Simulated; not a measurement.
# Cr7RuSn16, r2SCAN: a self-consistent calculation at fixed positions

Program: an electronic-structure code (development build), plane waves with its own PAW datasets. The cell is a crystal's, with a point defect. It was generated, and needn't be a real material.

## Input

Lengths are in Å, energies in eV and positions fractional. Keys for the starting density, mixing and convergence are left out.

```yaml
crystal:
  lattice:
    - [-4.712147, 8.100205, -0.062347]
    - [0.085377, -2.72105, 9.284584]
    - [4.665831, 2.673164, 0.029711]
  atoms:
    - { symbol: Cr, position: [0.437522, 0.748022, 0.444542] }
    - { symbol: Ru, position: [0.930671, 0.74672, 0.926114] }
    - { symbol: Cr, position: [0.058744, 0.252654, 0.061532] }
    - { symbol: Cr, position: [0.559755, 0.257988, 0.566827] }
    - { symbol: Cr, position: [0.198216, 0.748241, 0.683458] }
    - { symbol: Cr, position: [0.693234, 0.765501, 0.181832] }
    - { symbol: Cr, position: [0.056587, 0.251555, 0.558029] }
    - { symbol: Cr, position: [0.562159, 0.247411, 0.067412] }
    - { symbol: Sn, position: [0.293219, 0.164189, 0.279639] }
    - { symbol: Sn, position: [0.79336, 0.164498, 0.79058] }
    - { symbol: Sn, position: [0.209204, 0.839411, 0.206913] }
    - { symbol: Sn, position: [0.702471, 0.837938, 0.713063] }
    - { symbol: Sn, position: [0.334053, 0.33316, 0.848499] }
    - { symbol: Sn, position: [0.834149, 0.336776, 0.329544] }
    - { symbol: Sn, position: [0.419237, 0.663486, 0.919083] }
    - { symbol: Sn, position: [0.910077, 0.65912, 0.416824] }
    - { symbol: Sn, position: [0.411449, 0.995031, 0.752506] }
    - { symbol: Sn, position: [0.925901, 0.998968, 0.249246] }
    - { symbol: Sn, position: [0.07695, 0.003337, 0.754231] }
    - { symbol: Sn, position: [0.585774, 0.000655, 0.250254] }
    - { symbol: Sn, position: [0.210562, 0.493427, 0.378237] }
    - { symbol: Sn, position: [0.706678, 0.502455, 0.87318] }
    - { symbol: Sn, position: [0.033702, 0.498566, 0.880678] }
    - { symbol: Sn, position: [0.539991, 0.500429, 0.368136] }
kpoints:
  mp_grid: { grid: [2, 2, 4], shift: [0.5, 0.5, 0.0] }
magnetization:
  spin_polarized: false
scf:
  occupations: { method: fermi_dirac, width: 0.057 }
  lower_state_search: "off"
hamiltonian:
  pseudopotentials: { kind: paw }
  xc: r2scan
basis:
  ecutwfc: 500
```

## Result

- Free energy: -126181.0344 eV per cell, -5257.5431 eV per atom (its zero depends on the PAW datasets)
- Energy extrapolated to zero smearing: -126180.9261 eV per cell
- Valence electrons: 338
- k-points at the start of the run: 8
- Spin: not polarised

Electrons near each atom are the smooth valence density's integral over a sphere (radii in Å: Cr 1.40, Ru 1.40, Sn 1.40). The spheres may overlap, only waves up to 11 Å⁻¹ are summed, and the values aren't ionic charges.

| Atom | Electrons |
|---|---|
| Cr 1 | 13.44 |
| Ru 2 | 15.26 |
| Cr 3 | 13.48 |
| Cr 4 | 13.38 |
| Cr 5 | 13.40 |
| Cr 6 | 13.46 |
| Cr 7 | 13.43 |
| Cr 8 | 13.44 |
| Sn 9 | 12.33 |
| Sn 10 | 12.33 |
| Sn 11 | 12.30 |
| Sn 12 | 12.35 |
| Sn 13 | 12.33 |
| Sn 14 | 12.34 |
| Sn 15 | 12.33 |
| Sn 16 | 12.30 |
| Sn 17 | 12.32 |
| Sn 18 | 12.35 |
| Sn 19 | 12.31 |
| Sn 20 | 12.32 |
| Sn 21 | 12.33 |
| Sn 22 | 12.34 |
| Sn 23 | 12.31 |
| Sn 24 | 12.32 |

Long-wave Fourier components of the smooth valence density, as its integral over the cell times exp(-iG·r), in electrons:

| h k l | d, Å | Re | Im |
|---|---|---|---|
| 0 1 0 | 9.275 | -0.04 | 0.89 |
| 1 0 0 | 9.057 | 1.01 | 2.14 |
| 1 -1 0 | 7.516 | 1.78 | 0.52 |
| 1 1 0 | 5.780 | -1.38 | -1.41 |
| 0 0 1 | 5.330 | 3.98 | 0.35 |
| 0 1 -1 | 4.912 | 4.95 | 0.54 |
| 1 0 -1 | 4.677 | 2.28 | 0.79 |
| 1 -2 0 | 4.640 | 1.22 | 0.91 |
| 0 2 0 | 4.638 | -47.6 | 3.49 |
| 2 -1 0 | 4.557 | 17.4 | 17.3 |
| 2 0 0 | 4.528 | 18.4 | -11.1 |
| 1 0 1 | 4.514 | 15.8 | 17.4 |
| 1 -1 1 | 4.508 | 18.1 | -18.8 |
| 0 1 1 | 4.377 | -1.69 | -0.71 |

This state isn't known to be the ground state.
